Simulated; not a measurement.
# Gd2O4Rb2, PBE: a self-consistent calculation at fixed positions

Program: an electronic-structure code (development build), plane waves with its own PAW datasets. The cell matches entry 1534332 of the Crystallography Open Database, at 1.049 times its volume per atom.

## Input

Lengths are in Å, energies in eV and positions fractional. Keys for the starting density, mixing and convergence are left out.

```yaml
crystal:
  lattice:
    - [1.8024173, -1.04062675, 13.26243848]
    - [-1.8024173, 1.04062675, 6.63121924]
    - [1.8024173, 3.12188024, 0.0]
  atoms:
    - { symbol: Gd, position: [0.0, 0.5, 0.5], spin: 7.0 }
    - { symbol: Gd, position: [0.5, 0.5, 0.0], spin: -7.0 }
    - { symbol: O, position: [0.22, 0.22, 0.0] }
    - { symbol: O, position: [0.72, 0.22, 0.5] }
    - { symbol: O, position: [0.28, 0.78, 0.5] }
    - { symbol: O, position: [0.78, 0.78, 0.0] }
    - { symbol: Rb, position: [0.0, 0.0, 0.0] }
    - { symbol: Rb, position: [0.5, 0.0, 0.5] }
kpoints:
  mp_grid: { grid: [3, 6, 5], shift: [0.0, 0.0, 0.5] }
magnetization:
  spin_polarized: true
scf:
  occupations: { method: fermi_dirac, width: 0.0229 }
hamiltonian:
  pseudopotentials: { kind: paw }
  xc: pbe
basis:
  ecutwfc: 420
```

## Result

- Free energy: -27479.7499 eV per cell, -3434.9687 eV per atom (its zero depends on the PAW datasets)
- Energy extrapolated to zero smearing: -27479.7499 eV per cell
- Valence electrons: 78
- k-points at the start of the run: 30
- Spin: collinear
- Total spin moment of the cell: about 0.0 μB

Electrons near each atom are the smooth valence density's integral over a sphere (radii in Å: Gd 1.40, O 0.95, Rb 1.40). The spheres may overlap, only waves up to 11 Å⁻¹ are summed, and the values aren't ionic charges. The spin moments are the program's own, from other spheres that don't overlap.

| Atom | Electrons | Spin moment, μB |
|---|---|---|
| Gd 1 | 15.84 | 6.79 |
| Gd 2 | 15.84 | -6.79 |
| O 3 | 5.65 | 0.00 |
| O 4 | 5.65 | 0.00 |
| O 5 | 5.65 | 0.00 |
| O 6 | 5.65 | 0.00 |
| Rb 7 | 7.49 | 0.00 |
| Rb 8 | 7.49 | 0.00 |

Long-wave Fourier components of the smooth valence density, as its integral over the cell times exp(-iG·r), in electrons:

| h k l | d, Å | Re | Im |
|---|---|---|---|
| 2 1 0 | 6.631 | -29.1 | 0.00 |
| 4 2 0 | 3.316 | 23.5 | 0.00 |
| 1 0 1 | 3.084 | -9.15 | 0.00 |
| 1 0 -1 | 3.084 | -9.15 | 0.00 |
| 0 1 0 | 3.084 | -9.15 | 0.00 |
| 1 1 1 | 2.979 | 12.0 | 0.00 |
| 1 1 -1 | 2.979 | 12.0 | 0.00 |
| 2 0 0 | 2.979 | 12.0 | 0.00 |
| 3 1 1 | 2.644 | 37.9 | 0.00 |
| 3 1 -1 | 2.644 | 37.9 | 0.00 |
| 2 2 0 | 2.644 | 37.9 | 0.00 |
| 3 2 1 | 2.456 | 1.28 | 0.00 |
| 3 2 -1 | 2.456 | 1.28 | 0.00 |
| 4 1 0 | 2.456 | 1.28 | 0.00 |

This state isn't known to be the ground state.
